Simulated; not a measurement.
# VB3K, PBE: a self-consistent calculation at fixed positions

Program: an electronic-structure code (development build), plane waves with its own PAW datasets. The cell is a known structure type with other elements put in, at an estimated volume. It was generated, and needn't be a real material.

## Input

Lengths are in Å, energies in eV and positions fractional. Keys for the starting density, mixing and convergence are left out.

```yaml
crystal:
  lattice:
    - [3.933465, 0.0, 0.0]
    - [0.0, 3.933465, 0.0]
    - [0.0, 0.0, 3.933465]
  atoms:
    - { symbol: V, position: [0.5, 0.5, 0.5] }
    - { symbol: B, position: [0.5, 0.5, 0.0] }
    - { symbol: B, position: [0.0, 0.5, 0.5] }
    - { symbol: B, position: [0.5, 0.0, 0.5] }
    - { symbol: K, position: [0.0, 0.0, 0.0] }
kpoints:
  mp_grid: { grid: [5, 5, 5], shift: [0.0, 0.0, 0.0] }
magnetization:
  spin_polarized: false
scf:
  occupations: { method: fermi_dirac }
  lower_state_search: "off"
hamiltonian:
  pseudopotentials: { kind: paw }
  xc: pbe
basis:
  ecutwfc: 420
```

## Result

- Free energy: -4911.1415 eV per cell, -982.2283 eV per atom (its zero depends on the PAW datasets)
- Energy extrapolated to zero smearing: -4911.0915 eV per cell
- Valence electrons: 31
- k-points at the start of the run: 10
- Spin: not polarised

Electrons near each atom are the smooth valence density's integral over a sphere (radii in Å: V 1.40, B 1.15, K 1.40). The spheres may overlap, only waves up to 11 Å⁻¹ are summed, and the values aren't ionic charges.

| Atom | Electrons |
|---|---|
| V 1 | 13.65 |
| B 2 | 2.72 |
| B 3 | 2.72 |
| B 4 | 2.72 |
| K 5 | 8.15 |

Long-wave Fourier components of the smooth valence density, as its integral over the cell times exp(-iG·r), in electrons:

| h k l | d, Å | Re | Im |
|---|---|---|---|
| 0 0 1 | 3.933 | -5.55 | 0.00 |
| 0 1 0 | 3.933 | -5.55 | 0.00 |
| 1 0 0 | 3.933 | -5.55 | 0.00 |
| 0 1 1 | 2.781 | 11.5 | 0.00 |
| 0 1 -1 | 2.781 | 11.5 | 0.00 |
| 1 0 1 | 2.781 | 11.5 | 0.00 |
| 1 0 -1 | 2.781 | 11.5 | 0.00 |
| 1 1 0 | 2.781 | 11.5 | 0.00 |
| 1 -1 0 | 2.781 | 11.5 | 0.00 |
| 1 1 1 | 2.271 | -0.78 | 0.00 |
| 1 1 -1 | 2.271 | -0.78 | 0.00 |
| 1 -1 1 | 2.271 | -0.78 | 0.00 |
| 1 -1 -1 | 2.271 | -0.78 | 0.00 |
| 0 0 2 | 1.967 | 9.66 | 0.00 |

This state isn't known to be the ground state.
